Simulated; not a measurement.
# PrAg2Si2, a composed functional: a self-consistent calculation at fixed positions

Program: an electronic-structure code (development build), plane waves with its own PAW datasets. The cell is strained, with displaced atoms. It was generated, and needn't be a real material.

## Input

Lengths are in Å, energies in eV and positions fractional. Keys for the starting density, mixing and convergence are left out.

```yaml
crystal:
  lattice:
    - [-0.00084, 4.382115, 0.014617]
    - [4.354901, -0.00084, -0.015655]
    - [2.19677, 2.172207, -5.521127]
  atoms:
    - { symbol: Pr, position: [0.044283, 0.003255, 0.944332] }
    - { symbol: Ag, position: [0.74834, 0.286322, 0.499532] }
    - { symbol: Ag, position: [0.286487, 0.855745, 0.463124] }
    - { symbol: Si, position: [0.434361, 0.356154, 0.247775] }
    - { symbol: Si, position: [0.627629, 0.622835, 0.755374] }
kpoints:
  mp_grid: { grid: [5, 5, 3], shift: [0.0, 0.5, 0.5] }
magnetization:
  spin_polarized: false
scf:
  occupations: { method: gaussian, width: 0.0136 }
  lower_state_search: "off"
hamiltonian:
  pseudopotentials: { kind: paw }
  xc: { exchange: b88, correlation: lyp }
basis:
  ecutwfc: 420
```

## Result

- Free energy: -23443.5677 eV per cell, -4688.7135 eV per atom (its zero depends on the PAW datasets)
- Energy extrapolated to zero smearing: -23443.5660 eV per cell
- Valence electrons: 59
- k-points at the start of the run: 38
- Spin: not polarised

Electrons near each atom are the smooth valence density's integral over a sphere (radii in Å: Pr 1.40, Ag 1.40, Si 1.40). The spheres may overlap, only waves up to 11 Å⁻¹ are summed, and the values aren't ionic charges.

| Atom | Electrons |
|---|---|
| Pr 1 | 10.36 |
| Ag 2 | 18.29 |
| Ag 3 | 18.40 |
| Si 4 | 3.75 |
| Si 5 | 3.29 |

Long-wave Fourier components of the smooth valence density, as its integral over the cell times exp(-iG·r), in electrons:

| h k l | d, Å | Re | Im |
|---|---|---|---|
| 0 0 1 | 5.520 | -23.5 | -0.50 |
| 1 0 0 | 4.082 | 0.68 | -1.11 |
| 1 0 1 | 4.064 | 5.63 | 1.05 |
| 0 1 1 | 4.061 | 1.36 | 3.43 |
| 0 1 0 | 4.041 | 11.0 | -3.14 |
| 1 -1 0 | 3.089 | -16.4 | -10.6 |
| 1 1 1 | 3.088 | -14.7 | 10.7 |
| 1 0 -1 | 2.828 | 10.6 | -4.48 |
| 0 1 2 | 2.821 | 4.83 | 3.31 |
| 1 0 2 | 2.809 | 8.62 | 2.13 |
| 0 1 -1 | 2.801 | -0.65 | 2.48 |
| 0 0 2 | 2.760 | 24.3 | 8.64 |
| 1 -1 -1 | 2.707 | 27.0 | 2.30 |
| 1 1 2 | 2.696 | 26.1 | -5.42 |

This state isn't known to be the ground state.
